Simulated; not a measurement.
# Rb4F4, a composed functional: a self-consistent calculation at fixed positions

Program: an electronic-structure code (development build), plane waves with its own PAW datasets. The cell is strained, with displaced atoms. It was generated, and needn't be a real material.

## Input

Lengths are in Å, energies in eV and positions fractional. Keys for the starting density, mixing and convergence are left out.

```yaml
crystal:
  lattice:
    - [-3.017207, 2.957149, 5.951434]
    - [2.480406, -2.773317, 5.591117]
    - [2.833822, 2.950249, -0.088242]
  atoms:
    - { symbol: Rb, position: [0.99894, 0.003292, 0.001984] }
    - { symbol: Rb, position: [0.004706, 0.488795, 0.508547] }
    - { symbol: Rb, position: [0.499403, 0.99967, 0.497705] }
    - { symbol: Rb, position: [0.497655, 0.508613, 0.995966] }
    - { symbol: F, position: [0.249894, 0.26443, 0.010357] }
    - { symbol: F, position: [0.253096, 0.748375, 0.508789] }
    - { symbol: F, position: [0.750081, 0.243124, 0.51127] }
    - { symbol: F, position: [0.748892, 0.744156, 0.002731] }
kpoints:
  mp_grid: { grid: [3, 3, 5], shift: [0.5, 0.0, 0.5] }
magnetization:
  spin_polarized: false
scf:
  occupations: { method: fermi_dirac }
  lower_state_search: "off"
hamiltonian:
  pseudopotentials: { kind: paw }
  xc: { exchange: { rpw86: 0.77, slater: 0.23 }, correlation: vwn5 }
basis:
  ecutwfc: 420
```

## Result

- Free energy: -16506.2045 eV per cell, -2063.2756 eV per atom (its zero depends on the PAW datasets)
- Energy extrapolated to zero smearing: -16506.2045 eV per cell
- Valence electrons: 64
- k-points at the start of the run: 23
- Spin: not polarised

Electrons near each atom are the smooth valence density's integral over a sphere (radii in Å: Rb 1.40, F 0.96). The spheres may overlap, only waves up to 11 Å⁻¹ are summed, and the values aren't ionic charges.

| Atom | Electrons |
|---|---|
| Rb 1 | 7.46 |
| Rb 2 | 7.47 |
| Rb 3 | 7.46 |
| Rb 4 | 7.47 |
| F 5 | 6.68 |
| F 6 | 6.68 |
| F 7 | 6.68 |
| F 8 | 6.67 |

Long-wave Fourier components of the smooth valence density, as the integral over the cell of the density times exp(-iG·r), in electrons:

| h k l | d, Å | Re | Im |
|---|---|---|---|
| 1 0 0 | 6.812 | -0.18 | -0.30 |
| 0 1 0 | 6.258 | -0.64 | -0.22 |
| 1 1 0 | 5.749 | 0.03 | -0.15 |
| 0 0 1 | 4.084 | 0.02 | 0.57 |
| 1 -1 0 | 3.955 | -0.01 | 1.93 |
| 2 1 0 | 3.579 | 0.42 | 0.06 |
| 1 0 1 | 3.519 | -0.29 | 0.29 |
| 0 1 -1 | 3.518 | -0.80 | 1.00 |
| 1 0 -1 | 3.487 | 0.45 | 0.00 |
| 2 0 0 | 3.406 | -4.47 | 0.11 |
| 1 1 -1 | 3.404 | -4.44 | -1.06 |
| 1 2 0 | 3.333 | 2.03 | 0.71 |
| 0 1 1 | 3.330 | -1.14 | 0.06 |
| 1 1 1 | 3.260 | -4.76 | 1.13 |

This state isn't known to be the ground state.
